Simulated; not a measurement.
# CaTiO3, a composed functional: a self-consistent calculation at fixed positions

Program: an electronic-structure code (development build), plane waves with its own PAW datasets. The cell is strained, with displaced atoms. It was generated, and needn't be a real material.

## Input

Lengths are in Å, energies in eV and positions fractional. Keys for the starting density, mixing and convergence are left out.

```yaml
crystal:
  lattice:
    - [3.779057, -0.00956, 0.047543]
    - [-0.00956, 3.914881, 0.057855]
    - [0.047543, 0.057855, 4.001535]
  atoms:
    - { symbol: Ca, position: [0.983317, 0.976236, 0.011055] }
    - { symbol: Ti, position: [0.511765, 0.505561, 0.490062], spin: 1.0 }
    - { symbol: O, position: [0.989893, 0.498807, 0.495882] }
    - { symbol: O, position: [0.481437, 0.005349, 0.492789] }
    - { symbol: O, position: [0.506394, 0.49827, 0.992772] }
kpoints:
  mp_grid: { grid: [3, 3, 3], shift: [0, 0, 0] }
magnetization:
  spin_polarized: true
scf:
  occupations: { method: fermi_dirac }
hamiltonian:
  pseudopotentials: { kind: paw }
  xc: { preset: r2scan0, exx: 0.216 }
basis:
  ecutwfc: 500
```

## Result

The hybrid ran on the mesh above. Its free energy and density were then corrected to a 5×5×5 mesh, by adding the change that an r2SCAN run showed between the two meshes.

- Free energy: -6038.3434 eV per cell, -1207.6687 eV per atom (its zero depends on the PAW datasets)
- Valence electrons: 40
- k-points at the start of the run: 14
- Spin: collinear, with every site's spin moment under 0.01 μB

Electrons near each atom are the smooth valence density's integral over a sphere (radii in Å: Ca 1.40, Ti 1.40, O 0.95). The spheres may overlap, only waves up to 11 Å⁻¹ are summed, and the values aren't ionic charges.

| Atom | Electrons |
|---|---|
| Ca 1 | 8.29 |
| Ti 2 | 12.05 |
| O 3 | 5.83 |
| O 4 | 5.78 |
| O 5 | 5.76 |

Long-wave Fourier components of the smooth valence density, as the integral over the cell of the density times exp(-iG·r), in electrons:

| h k l | d, Å | Re | Im |
|---|---|---|---|
| 0 0 1 | 3.999 | -6.96 | -1.15 |
| 0 1 0 | 3.914 | -6.99 | 1.04 |
| 1 0 0 | 3.778 | -6.82 | 1.26 |
| 0 1 1 | 2.839 | 7.63 | 0.46 |
| 1 0 1 | 2.781 | 7.47 | 0.38 |
| 0 1 -1 | 2.757 | 7.31 | 0.90 |
| 1 -1 0 | 2.726 | 7.41 | -1.60 |
| 1 0 -1 | 2.713 | 7.21 | 0.49 |
| 1 1 0 | 2.711 | 7.15 | -0.22 |
| 1 1 1 | 2.284 | 9.51 | 1.93 |
| 1 -1 -1 | 2.255 | 9.45 | 0.81 |
| 1 -1 1 | 2.249 | 9.32 | 0.37 |
| 1 1 -1 | 2.205 | 9.03 | 2.25 |
| 0 0 2 | 2.000 | 17.4 | 0.81 |

This state isn't known to be the ground state. A hybrid can settle in a wrong state on a partly filled d or f shell, so these values are doubtful.
